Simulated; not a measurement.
# Sr3Al9, r2SCAN: a self-consistent calculation at fixed positions

Program: an electronic-structure code (development build), plane waves with its own PAW datasets. The cell is a known structure type with other elements put in, then strained and with its atoms displaced. It was generated, and needn't be a real material.

## Input

Lengths are in Å, energies in eV and positions fractional. Keys for the starting density, mixing and convergence are left out.

```yaml
crystal:
  lattice:
    - [6.179857, 0.001396, 0.021809]
    - [-3.088719, 5.316979, -0.023722]
    - [0.024074, -3.561999, 7.073441]
  atoms:
    - { symbol: Sr, position: [0.001136, 0.012904, 0.988679] }
    - { symbol: Al, position: [0.510456, 0.015727, 0.994431] }
    - { symbol: Al, position: [0.986807, 0.484462, 0.00518] }
    - { symbol: Al, position: [0.49385, 0.503234, 0.006014] }
    - { symbol: Sr, position: [0.218853, 0.441944, 0.660043] }
    - { symbol: Sr, position: [0.781029, 0.562467, 0.354952] }
    - { symbol: Al, position: [0.308302, 0.594548, 0.351905] }
    - { symbol: Al, position: [0.743098, 0.050791, 0.346696] }
    - { symbol: Al, position: [0.287857, 0.03153, 0.318404] }
    - { symbol: Al, position: [0.261988, 0.977128, 0.685512] }
    - { symbol: Al, position: [0.706292, 0.410843, 0.660054] }
    - { symbol: Al, position: [0.677142, 0.944378, 0.664841] }
kpoints:
  mp_grid: { grid: [4, 4, 3], shift: [0.5, 0.5, 0.5] }
magnetization:
  spin_polarized: false
scf:
  occupations: { method: fermi_dirac, width: 0.0324 }
  lower_state_search: "off"
hamiltonian:
  pseudopotentials: { kind: paw }
  xc: r2scan
basis:
  ecutwfc: 500
```

## Result

- Free energy: -15528.1605 eV per cell, -1294.0134 eV per atom (its zero depends on the PAW datasets)
- Energy extrapolated to zero smearing: -15528.1537 eV per cell
- Valence electrons: 57
- k-points at the start of the run: 24
- Spin: not polarised

Electrons near each atom are the smooth valence density's integral over a sphere (radii in Å: Sr 1.40, Al 1.40). The spheres may overlap, only waves up to 11 Å⁻¹ are summed, and the values aren't ionic charges.

| Atom | Electrons |
|---|---|
| Sr 1 | 8.34 |
| Al 2 | 2.08 |
| Al 3 | 2.02 |
| Al 4 | 2.01 |
| Sr 5 | 8.36 |
| Sr 6 | 8.37 |
| Al 7 | 2.11 |
| Al 8 | 2.10 |
| Al 9 | 2.04 |
| Al 10 | 2.14 |
| Al 11 | 2.10 |
| Al 12 | 2.20 |

Long-wave Fourier components of the smooth valence density, as its integral over the cell times exp(-iG·r), in electrons:

| h k l | d, Å | Re | Im |
|---|---|---|---|
| 0 0 1 | 7.065 | -1.36 | 1.22 |
| 1 0 0 | 5.187 | 6.04 | 0.08 |
| 1 -1 0 | 5.170 | 6.18 | 0.62 |
| 0 1 -1 | 5.164 | 7.46 | -1.57 |
| 1 -1 1 | 4.787 | -4.08 | 0.92 |
| 1 0 -1 | 4.765 | -3.95 | -1.04 |
| 0 1 0 | 4.744 | -4.21 | -0.67 |
| 1 0 1 | 3.770 | 12.3 | -0.31 |
| 0 1 -2 | 3.762 | 11.1 | -1.14 |
| 1 -1 -1 | 3.746 | 12.2 | 0.29 |
| 0 0 2 | 3.532 | 1.83 | 1.20 |
| 1 -1 2 | 3.334 | 12.5 | 0.84 |
| 1 0 -2 | 3.315 | 12.6 | 0.45 |
| 0 1 1 | 3.307 | 12.6 | -0.64 |

This state isn't known to be the ground state.
